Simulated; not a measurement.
# Fe2Ti2O6, r2SCAN: a self-consistent calculation at fixed positions

Program: an electronic-structure code (development build), plane waves with its own PAW datasets. The cell matches entry 1011033 of the Crystallography Open Database, at 1.044 times its volume per atom.

## Input

Lengths are in Å, energies in eV and positions fractional. Keys for the starting density, mixing and convergence are left out.

```yaml
crystal:
  lattice:
    - [5.60061329, 0.0, 0.0]
    - [3.22597355, 4.57820713, 0.0]
    - [3.22597355, 1.67326439, 4.2614681]
  atoms:
    - { symbol: Fe, position: [0.358, 0.358, 0.358] }
    - { symbol: Fe, position: [0.642, 0.642, 0.642] }
    - { symbol: Ti, position: [0.142, 0.142, 0.142] }
    - { symbol: Ti, position: [0.858, 0.858, 0.858] }
    - { symbol: O, position: [0.555, 0.945, 0.25] }
    - { symbol: O, position: [0.25, 0.555, 0.945] }
    - { symbol: O, position: [0.945, 0.25, 0.555] }
    - { symbol: O, position: [0.445, 0.055, 0.75] }
    - { symbol: O, position: [0.75, 0.445, 0.055] }
    - { symbol: O, position: [0.055, 0.75, 0.445] }
kpoints:
  mp_grid: { grid: [4, 4, 4], shift: [0.5, 0.5, 0.5] }
magnetization:
  spin_polarized: false
scf:
  occupations: { method: fermi_dirac, width: 0.0321 }
  lower_state_search: "off"
hamiltonian:
  pseudopotentials: { kind: paw }
  xc: r2scan
basis:
  ecutwfc: 500
```

## Result

- Free energy: -17397.6977 eV per cell, -1739.7698 eV per atom (its zero depends on the PAW datasets)
- Energy extrapolated to zero smearing: -17397.6976 eV per cell
- Valence electrons: 92
- k-points at the start of the run: 12
- Spin: not polarised

Electrons near each atom are the smooth valence density's integral over a sphere (radii in Å: Fe 1.40, Ti 1.40, O 0.95). The spheres may overlap, only waves up to 11 Å⁻¹ are summed, and the values aren't ionic charges.

| Atom | Electrons |
|---|---|
| Fe 1 | 15.79 |
| Fe 2 | 15.79 |
| Ti 3 | 11.24 |
| Ti 4 | 11.24 |
| O 5 | 5.71 |
| O 6 | 5.71 |
| O 7 | 5.71 |
| O 8 | 5.71 |
| O 9 | 5.71 |
| O 10 | 5.71 |

Long-wave Fourier components of the smooth valence density, as its integral over the cell times exp(-iG·r), in electrons:

| h k l | d, Å | Re | Im |
|---|---|---|---|
| 1 1 1 | 4.744 | 7.71 | 0.00 |
| 0 0 1 | 4.261 | -5.48 | 0.00 |
| 0 1 0 | 4.261 | -5.48 | 0.00 |
| 1 0 0 | 4.261 | -5.48 | 0.00 |
| 1 0 1 | 3.783 | -12.1 | 0.00 |
| 1 1 0 | 3.783 | -12.1 | 0.00 |
| 0 1 1 | 3.783 | -12.1 | 0.00 |
| 1 2 1 | 2.783 | -29.2 | 0.00 |
| 2 1 1 | 2.783 | -29.2 | 0.00 |
| 1 1 2 | 2.783 | -29.2 | 0.00 |
| 0 1 -1 | 2.579 | 21.7 | 0.00 |
| 1 -1 0 | 2.579 | 21.7 | 0.00 |
| 1 0 -1 | 2.579 | 21.7 | 0.00 |
| 1 2 2 | 2.400 | 1.98 | 0.00 |

This state isn't known to be the ground state.
